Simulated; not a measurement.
# Rb2MoNaTl6, PBE: a self-consistent calculation at fixed positions

Program: an electronic-structure code (development build), plane waves with its own PAW datasets. The cell is a known structure type with other elements put in, then strained and with its atoms displaced. It was generated, and needn't be a real material.

## Input

Lengths are in Å, energies in eV and positions fractional. Keys for the starting density, mixing and convergence are left out.

```yaml
crystal:
  lattice:
    - [0.016404, 4.941747, 4.943692]
    - [4.971206, 0.02756, 4.932535]
    - [4.998283, 4.957667, 0.000484]
  atoms:
    - { symbol: Rb, position: [0.253913, 0.247549, 0.251894] }
    - { symbol: Rb, position: [0.744419, 0.751009, 0.756727] }
    - { symbol: Mo, position: [0.996268, 0.99642, 0.000808] }
    - { symbol: Na, position: [0.494904, 0.504637, 0.50104] }
    - { symbol: Tl, position: [0.766291, 0.233249, 0.235726] }
    - { symbol: Tl, position: [0.236448, 0.760222, 0.239889] }
    - { symbol: Tl, position: [0.241063, 0.767852, 0.761124] }
    - { symbol: Tl, position: [0.765023, 0.236716, 0.766415] }
    - { symbol: Tl, position: [0.234125, 0.235608, 0.767769] }
    - { symbol: Tl, position: [0.762645, 0.768404, 0.231049] }
kpoints:
  mp_grid: { grid: [3, 3, 3], shift: [0.5, 0.5, 0.0] }
magnetization:
  spin_polarized: false
scf:
  occupations: { method: fermi_dirac }
  lower_state_search: "off"
hamiltonian:
  pseudopotentials: { kind: paw }
  xc: pbe
basis:
  ecutwfc: 420
```

## Result

- Free energy: -81630.1814 eV per cell, -8163.0181 eV per atom (its zero depends on the PAW datasets)
- Energy extrapolated to zero smearing: -81630.0920 eV per cell
- Valence electrons: 119
- k-points at the start of the run: 14
- Spin: not polarised

Electrons near each atom are the smooth valence density's integral over a sphere (radii in Å: Rb 1.40, Mo 1.40, Na 1.40, Tl 1.40). The spheres may overlap, only waves up to 11 Å⁻¹ are summed, and the values aren't ionic charges.

| Atom | Electrons |
|---|---|
| Rb 1 | 7.54 |
| Rb 2 | 7.54 |
| Mo 3 | 14.15 |
| Na 4 | 8.97 |
| Tl 5 | 11.60 |
| Tl 6 | 11.59 |
| Tl 7 | 11.62 |
| Tl 8 | 11.65 |
| Tl 9 | 11.59 |
| Tl 10 | 11.66 |

Long-wave Fourier components of the smooth valence density, as its integral over the cell times exp(-iG·r), in electrons:

| h k l | d, Å | Re | Im |
|---|---|---|---|
| 1 1 1 | 5.733 | 9.80 | 0.45 |
| 0 0 1 | 5.732 | 9.81 | -0.02 |
| 1 0 0 | 5.708 | 8.74 | -0.01 |
| 0 1 0 | 5.691 | 9.86 | 0.48 |
| 0 1 1 | 4.976 | 26.7 | -0.30 |
| 1 1 0 | 4.938 | 26.7 | 0.03 |
| 1 0 1 | 4.936 | 26.6 | 1.19 |
| 1 1 2 | 3.520 | 10.6 | 0.55 |
| 1 0 -1 | 3.509 | 10.6 | 1.52 |
| 1 2 1 | 3.501 | 10.7 | 0.64 |
| 2 1 1 | 3.495 | 10.5 | 0.16 |
| 1 -1 0 | 3.489 | 10.5 | 1.35 |
| 0 1 -1 | 3.487 | 10.6 | -0.02 |
| 0 1 2 | 3.005 | 0.30 | 0.30 |

This state isn't known to be the ground state.
